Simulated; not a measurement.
# GeFe2Rb3O6, PBE +U: a self-consistent calculation at fixed positions

Program: an electronic-structure code (development build), plane waves with its own PAW datasets. The cell is a known structure type with other elements put in, then strained and with its atoms displaced. It was generated, and needn't be a real material.

## Input

Lengths are in Å, energies in eV and positions fractional. Keys for the starting density, mixing and convergence are left out.

```yaml
crystal:
  lattice:
    - [3.046713, 5.210443, -0.020919]
    - [3.09339, -5.237415, -0.050581]
    - [2.125069, -0.026306, -6.130081]
  atoms:
    - { symbol: Ge, position: [0.014212, 0.020385, 0.993441] }
    - { symbol: Fe, position: [0.669205, 0.337655, 0.002428], spin: 4.0 }
    - { symbol: Fe, position: [0.326257, 0.656482, 0.999164], spin: 4.0 }
    - { symbol: Rb, position: [0.494158, 0.494011, 0.510548] }
    - { symbol: Rb, position: [0.821231, 0.176174, 0.49999] }
    - { symbol: Rb, position: [0.167124, 0.832434, 0.502841] }
    - { symbol: O, position: [0.619069, 0.927929, 0.203388] }
    - { symbol: O, position: [0.053634, 0.385912, 0.782839] }
    - { symbol: O, position: [0.376056, 0.074388, 0.791861] }
    - { symbol: O, position: [0.938693, 0.629733, 0.206906] }
    - { symbol: O, position: [0.751336, 0.748628, 0.804219] }
    - { symbol: O, position: [0.246791, 0.244737, 0.195738] }
kpoints:
  mp_grid: { grid: [4, 4, 3], shift: [0.5, 0.5, 0.0] }
magnetization:
  spin_polarized: true
scf:
  occupations: { method: gaussian, width: 0.011 }
hamiltonian:
  pseudopotentials: { kind: paw }
  xc: pbe
  hubbard:
    projectors: all-electron-ortho-atomic
    sites: [{ species: Fe, l: d, u_eff: 2.25 }]
basis:
  ecutwfc: 420
```

## Result

- Free energy: -26456.2072 eV per cell, -2204.6839 eV per atom (its zero depends on the PAW datasets)
- Energy extrapolated to zero smearing: -26456.2072 eV per cell
- Valence electrons: 109
- k-points at the start of the run: 24
- Spin: collinear
- Total spin moment of the cell: about 9.0 μB

Electrons near each atom are the smooth valence density's integral over a sphere (radii in Å: Ge 1.40, Fe 1.40, Rb 1.40, O 0.95). The spheres may overlap, only waves up to 11 Å⁻¹ are summed, and the values aren't ionic charges. The spin moments are the program's own, from other spheres that don't overlap.

| Atom | Electrons | Spin moment, μB |
|---|---|---|
| Ge 1 | 12.48 | -0.01 |
| Fe 2 | 14.55 | 3.90 |
| Fe 3 | 14.66 | 3.59 |
| Rb 4 | 7.57 | 0.01 |
| Rb 5 | 7.56 | 0.00 |
| Rb 6 | 7.57 | 0.01 |
| O 7 | 5.47 | 0.17 |
| O 8 | 5.50 | 0.16 |
| O 9 | 5.51 | 0.15 |
| O 10 | 5.48 | 0.20 |
| O 11 | 5.48 | 0.20 |
| O 12 | 5.50 | 0.15 |

Long-wave Fourier components of the smooth valence density, as its integral over the cell times exp(-iG·r), in electrons:

| h k l | d, Å | Re | Im |
|---|---|---|---|
| 0 0 1 | 6.105 | 29.1 | 1.10 |
| 1 -1 0 | 5.224 | 0.16 | -0.48 |
| 0 1 0 | 5.070 | -1.41 | -1.72 |
| 1 0 0 | 5.042 | 0.78 | -1.19 |
| 0 1 1 | 4.644 | -0.40 | -1.31 |
| 1 0 1 | 4.606 | 0.52 | -0.65 |
| 1 -1 -1 | 3.980 | 0.37 | 0.35 |
| 1 -1 1 | 3.958 | 0.73 | 1.01 |
| 0 1 -1 | 3.428 | -3.14 | -0.44 |
| 1 0 -1 | 3.426 | -1.67 | -1.25 |
| 0 0 2 | 3.052 | 22.0 | -0.90 |
| 0 1 2 | 3.050 | -5.01 | -0.36 |
| 1 1 1 | 3.039 | 17.5 | -1.14 |
| 1 0 2 | 3.034 | -4.18 | 0.16 |

This state isn't known to be the ground state.
